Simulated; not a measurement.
# F8Br8, r2SCAN: a self-consistent calculation at fixed positions

Program: an electronic-structure code (development build), plane waves with its own PAW datasets. The cell is a known structure type with other elements put in, then strained and with its atoms displaced. It was generated, and needn't be a real material.

## Input

Lengths are in Å, energies in eV and positions fractional. Keys for the starting density, mixing and convergence are left out.

```yaml
crystal:
  lattice:
    - [9.747969, -0.074151, 0.018468]
    - [-0.074142, 9.906545, -0.114792]
    - [0.007786, -0.048454, 4.095437]
  atoms:
    - { symbol: F, position: [0.754227, 0.597834, 0.782047] }
    - { symbol: F, position: [0.387341, 0.764011, 0.230296] }
    - { symbol: F, position: [0.268856, 0.082512, 0.771676] }
    - { symbol: F, position: [0.576524, 0.27541, 0.323991] }
    - { symbol: F, position: [0.752054, 0.895887, 0.770121] }
    - { symbol: F, position: [0.280982, 0.444845, 0.682681] }
    - { symbol: F, position: [0.904985, 0.257696, 0.310938] }
    - { symbol: F, position: [0.084672, 0.754747, 0.214526] }
    - { symbol: Br, position: [0.235667, 0.920275, 0.209045] }
    - { symbol: Br, position: [0.061175, 0.265572, 0.727174] }
    - { symbol: Br, position: [0.768739, 0.443912, 0.211437] }
    - { symbol: Br, position: [0.964228, 0.753258, 0.796258] }
    - { symbol: Br, position: [0.282808, 0.529439, 0.31343] }
    - { symbol: Br, position: [0.77019, 0.038252, 0.180808] }
    - { symbol: Br, position: [0.568067, 0.75979, 0.736733] }
    - { symbol: Br, position: [0.456753, 0.258665, 0.746579] }
kpoints:
  mp_grid: { grid: [2, 2, 5], shift: [0.5, 0.0, 0.0] }
magnetization:
  spin_polarized: false
scf:
  occupations: { method: gaussian, width: 0.0948 }
  lower_state_search: "off"
hamiltonian:
  pseudopotentials: { kind: paw }
  xc: r2scan
basis:
  ecutwfc: 500
```

## Result

- Free energy: -28793.7174 eV per cell, -1799.6073 eV per atom (its zero depends on the PAW datasets)
- Energy extrapolated to zero smearing: -28793.6715 eV per cell
- Valence electrons: 112
- k-points at the start of the run: 10
- Spin: not polarised

Electrons near each atom are the smooth valence density's integral over a sphere (radii in Å: F 0.96, Br 1.40). The spheres may overlap, only waves up to 11 Å⁻¹ are summed, and the values aren't ionic charges.

| Atom | Electrons |
|---|---|
| F 1 | 6.52 |
| F 2 | 6.54 |
| F 3 | 6.52 |
| F 4 | 6.53 |
| F 5 | 6.54 |
| F 6 | 6.72 |
| F 7 | 6.50 |
| F 8 | 6.57 |
| Br 9 | 5.68 |
| Br 10 | 5.71 |
| Br 11 | 5.64 |
| Br 12 | 5.76 |
| Br 13 | 6.30 |
| Br 14 | 5.71 |
| Br 15 | 5.70 |
| Br 16 | 5.73 |

Long-wave Fourier components of the smooth valence density, as the integral over the cell of the density times exp(-iG·r), in electrons:

| h k l | d, Å | Re | Im |
|---|---|---|---|
| 0 1 0 | 9.904 | -2.12 | 2.94 |
| 1 0 0 | 9.747 | -0.57 | -0.62 |
| 1 -1 0 | 7.000 | 1.26 | -1.97 |
| 1 1 0 | 6.895 | 2.85 | 2.29 |
| 0 2 0 | 4.952 | -17.0 | 8.20 |
| 2 0 0 | 4.873 | -17.8 | 6.68 |
| 1 -2 0 | 4.442 | -1.23 | -1.11 |
| 2 -1 0 | 4.399 | -3.02 | 2.16 |
| 1 2 0 | 4.388 | -1.93 | -3.50 |
| 2 1 0 | 4.347 | 2.04 | -6.93 |
| 0 0 1 | 4.095 | -0.21 | 1.49 |
| 0 1 -1 | 3.816 | 7.02 | 8.65 |
| 1 0 1 | 3.780 | 1.64 | 1.32 |
| 1 0 -1 | 3.770 | 4.75 | 5.77 |

This state isn't known to be the ground state.
